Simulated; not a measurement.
# Na6O5Pb, PBE: a self-consistent calculation at fixed positions

Program: an electronic-structure code (development build), plane waves with its own PAW datasets. The cell is strained, with displaced atoms. It was generated, and needn't be a real material.

## Input

Lengths are in Å, energies in eV and positions fractional. Keys for the starting density, mixing and convergence are left out.

```yaml
crystal:
  lattice:
    - [-0.010503, 0.009632, 5.62413]
    - [3.856988, -3.891984, 2.798072]
    - [3.847141, 3.871634, -2.812671]
  atoms:
    - { symbol: Na, position: [0.26963, 0.044779, 0.60161] }
    - { symbol: Na, position: [0.345753, 0.41248, 0.011177] }
    - { symbol: Na, position: [0.72911, 0.008355, 0.428143] }
    - { symbol: Na, position: [0.671208, 0.599726, 0.011218] }
    - { symbol: O, position: [0.018067, 0.258809, 0.276789] }
    - { symbol: O, position: [0.283544, 0.7407, 0.283976] }
    - { symbol: O, position: [0.044545, 0.729582, 0.763124] }
    - { symbol: O, position: [0.666789, 0.279523, 0.662355] }
    - { symbol: O, position: [0.423218, 0.016444, 0.96366] }
    - { symbol: Na, position: [0.691457, 0.525049, 0.48402] }
    - { symbol: Na, position: [0.241812, 0.476902, 0.490967] }
    - { symbol: Pb, position: [0.089899, 0.001435, 0.018783] }
kpoints:
  mp_grid: { grid: [4, 4, 4], shift: [0.0, 0.5, 0.0] }
magnetization:
  spin_polarized: false
scf:
  occupations: { method: fermi_dirac }
  lower_state_search: "off"
hamiltonian:
  pseudopotentials: { kind: paw }
  xc: pbe
basis:
  ecutwfc: 420
```

## Result

- Free energy: -23662.2984 eV per cell, -1971.8582 eV per atom (its zero depends on the PAW datasets)
- Energy extrapolated to zero smearing: -23662.2982 eV per cell
- Valence electrons: 98
- k-points at the start of the run: 32
- Spin: not polarised

Electrons near each atom are the smooth valence density's integral over a sphere (radii in Å: Na 1.40, O 0.95, Pb 1.40). The spheres may overlap, only waves up to 11 Å⁻¹ are summed, and the values aren't ionic charges.

| Atom | Electrons |
|---|---|
| Na 1 | 8.71 |
| Na 2 | 8.50 |
| Na 3 | 8.62 |
| Na 4 | 8.37 |
| O 5 | 5.67 |
| O 6 | 5.67 |
| O 7 | 5.63 |
| O 8 | 5.62 |
| O 9 | 5.65 |
| Na 10 | 8.77 |
| Na 11 | 8.85 |
| Pb 12 | 12.38 |

Long-wave Fourier components of the smooth valence density, as the integral over the cell of the density times exp(-iG·r), in electrons:

| h k l | d, Å | Re | Im |
|---|---|---|---|
| 0 1 0 | 5.486 | 1.01 | -2.71 |
| 0 0 1 | 5.457 | -1.69 | -1.62 |
| 1 0 0 | 4.564 | -1.73 | -10.9 |
| 1 0 -1 | 4.551 | 1.54 | -6.26 |
| 1 1 -1 | 4.549 | 8.19 | -5.25 |
| 1 1 0 | 4.534 | 9.98 | -5.81 |
| 0 1 -1 | 3.887 | 4.48 | 2.48 |
| 0 1 1 | 3.852 | 5.33 | 6.82 |
| 1 -1 0 | 2.964 | 8.75 | -7.08 |
| 1 -1 -1 | 2.953 | -5.74 | -5.37 |
| 1 2 -1 | 2.951 | -4.20 | -2.41 |
| 1 0 1 | 2.950 | -0.15 | -9.03 |
| 1 1 -2 | 2.947 | 2.81 | -0.01 |
| 1 2 0 | 2.940 | -1.03 | -3.24 |

This state isn't known to be the ground state.
